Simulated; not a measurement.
# Co2La2Ge2, a composed functional: a self-consistent calculation at fixed positions

Program: an electronic-structure code (development build), plane waves with its own PAW datasets. The cell is strained, with displaced atoms. It was generated, and needn't be a real material.

## Input

Lengths are in Å, energies in eV and positions fractional. Keys for the starting density, mixing and convergence are left out.

```yaml
crystal:
  lattice:
    - [3.958852, -0.116253, 0.068346]
    - [-0.116253, 4.170141, 0.11415]
    - [0.11453, 0.191284, 6.910606]
  atoms:
    - { symbol: Co, position: [0.011156, 0.004434, 0.003281] }
    - { symbol: Co, position: [0.491176, 0.509934, 0.998421] }
    - { symbol: La, position: [0.994705, 0.495863, 0.325048] }
    - { symbol: La, position: [0.4995, 0.997631, 0.666952] }
    - { symbol: Ge, position: [0.994364, 0.487914, 0.825811] }
    - { symbol: Ge, position: [0.498745, 0.002228, 0.173363] }
kpoints:
  mp_grid: { grid: [5, 4, 3], shift: [0.0, 0.0, 0.0] }
magnetization:
  spin_polarized: false
scf:
  occupations: { method: fermi_dirac, width: 0.0841 }
  lower_state_search: "off"
hamiltonian:
  pseudopotentials: { kind: paw }
  xc: { exchange: pbe, correlation: lda }
basis:
  ecutwfc: 420
```

## Result

- Free energy: -31603.6226 eV per cell, -5267.2704 eV per atom (its zero depends on the PAW datasets)
- Energy extrapolated to zero smearing: -31603.5607 eV per cell
- Valence electrons: 84
- k-points at the start of the run: 31
- Spin: not polarised

Electrons near each atom are the smooth valence density's integral over a sphere (radii in Å: Co 1.39, La 1.40, Ge 1.40). The spheres may overlap, only waves up to 11 Å⁻¹ are summed, and the values aren't ionic charges.

| Atom | Electrons |
|---|---|
| Co 1 | 17.06 |
| Co 2 | 17.03 |
| La 3 | 8.39 |
| La 4 | 8.37 |
| Ge 5 | 13.44 |
| Ge 6 | 13.46 |

Long-wave Fourier components of the smooth valence density, as the integral over the cell of the density times exp(-iG·r), in electrons:

| h k l | d, Å | Re | Im |
|---|---|---|---|
| 0 0 1 | 6.899 | 35.5 | -0.35 |
| 0 1 0 | 4.160 | 0.05 | -0.57 |
| 1 0 0 | 3.952 | -0.02 | -1.32 |
| 0 1 1 | 3.655 | 0.23 | -9.98 |
| 1 0 1 | 3.484 | -0.09 | 7.73 |
| 0 1 -1 | 3.477 | -0.52 | 10.2 |
| 0 0 2 | 3.450 | 9.15 | -0.64 |
| 1 0 -1 | 3.377 | 0.41 | -11.1 |
| 1 -1 0 | 2.953 | -2.06 | 1.15 |
| 1 1 0 | 2.785 | -1.24 | -2.54 |
| 0 1 2 | 2.732 | 0.91 | -20.4 |
| 1 -1 -1 | 2.728 | 19.4 | 1.05 |
| 1 -1 1 | 2.702 | 18.1 | 0.92 |
| 1 0 2 | 2.647 | -0.79 | 17.5 |

This state isn't known to be the ground state. Spin polarisation was switched off, and a magnetic state may lie much lower.
